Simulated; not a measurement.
# RuIrAs4, PBE: a self-consistent calculation at fixed positions

Program: an electronic-structure code (development build), plane waves with its own PAW datasets. The cell is a crystal's, with a point defect. It was generated, and needn't be a real material.

## Input

Lengths are in Å, energies in eV and positions fractional. Keys for the starting density, mixing and convergence are left out.

```yaml
crystal:
  lattice:
    - [5.522992, 0.118382, 0.088143]
    - [0.13486, 6.393269, 0.110626]
    - [0.048205, 0.053109, 2.94675]
  atoms:
    - { symbol: Ru, position: [0.972411, 0.012506, 0.011323] }
    - { symbol: Ir, position: [0.470769, 0.487228, 0.532265] }
    - { symbol: As, position: [0.17911, 0.383182, 0.950848] }
    - { symbol: As, position: [0.791559, 0.645584, 0.985224] }
    - { symbol: As, position: [0.671595, 0.186336, 0.508593] }
    - { symbol: As, position: [0.30289, 0.887455, 0.523034] }
kpoints:
  mp_grid: { grid: [3, 3, 6], shift: [0.5, 0.5, 0.5] }
magnetization:
  spin_polarized: false
scf:
  occupations: { method: fermi_dirac }
  lower_state_search: "off"
hamiltonian:
  pseudopotentials: { kind: paw }
  xc: pbe
basis:
  ecutwfc: 420
```

## Result

- Free energy: -37238.3876 eV per cell, -6206.3979 eV per atom (its zero depends on the PAW datasets)
- Energy extrapolated to zero smearing: -37238.3575 eV per cell
- Valence electrons: 93
- k-points at the start of the run: 27
- Spin: not polarised

Electrons near each atom are the smooth valence density's integral over a sphere (radii in Å: Ru 1.40, Ir 1.40, As 1.40). The spheres may overlap, only waves up to 11 Å⁻¹ are summed, and the values aren't ionic charges.

| Atom | Electrons |
|---|---|
| Ru 1 | 15.38 |
| Ir 2 | 16.70 |
| As 3 | 14.62 |
| As 4 | 14.11 |
| As 5 | 14.53 |
| As 6 | 14.13 |

Long-wave Fourier components of the smooth valence density, as its integral over the cell times exp(-iG·r), in electrons:

| h k l | d, Å | Re | Im |
|---|---|---|---|
| 0 1 0 | 6.386 | -3.47 | -4.30 |
| 1 0 0 | 5.517 | -2.10 | -0.30 |
| 1 1 0 | 4.264 | 14.4 | 2.69 |
| 1 -1 0 | 4.091 | 12.8 | -0.83 |
| 0 2 0 | 3.193 | 13.3 | 3.26 |
| 0 0 1 | 2.944 | -0.49 | 7.22 |
| 1 2 0 | 2.815 | 35.2 | -11.8 |
| 2 0 0 | 2.759 | -9.88 | 1.62 |
| 1 -2 0 | 2.715 | -30.0 | -9.36 |
| 0 1 1 | 2.709 | -4.61 | 0.16 |
| 0 1 -1 | 2.640 | -6.49 | 7.69 |
| 1 0 1 | 2.632 | 33.0 | 2.88 |
| 2 1 0 | 2.572 | -16.7 | -0.19 |
| 1 0 -1 | 2.564 | 26.4 | 5.86 |

This state isn't known to be the ground state.
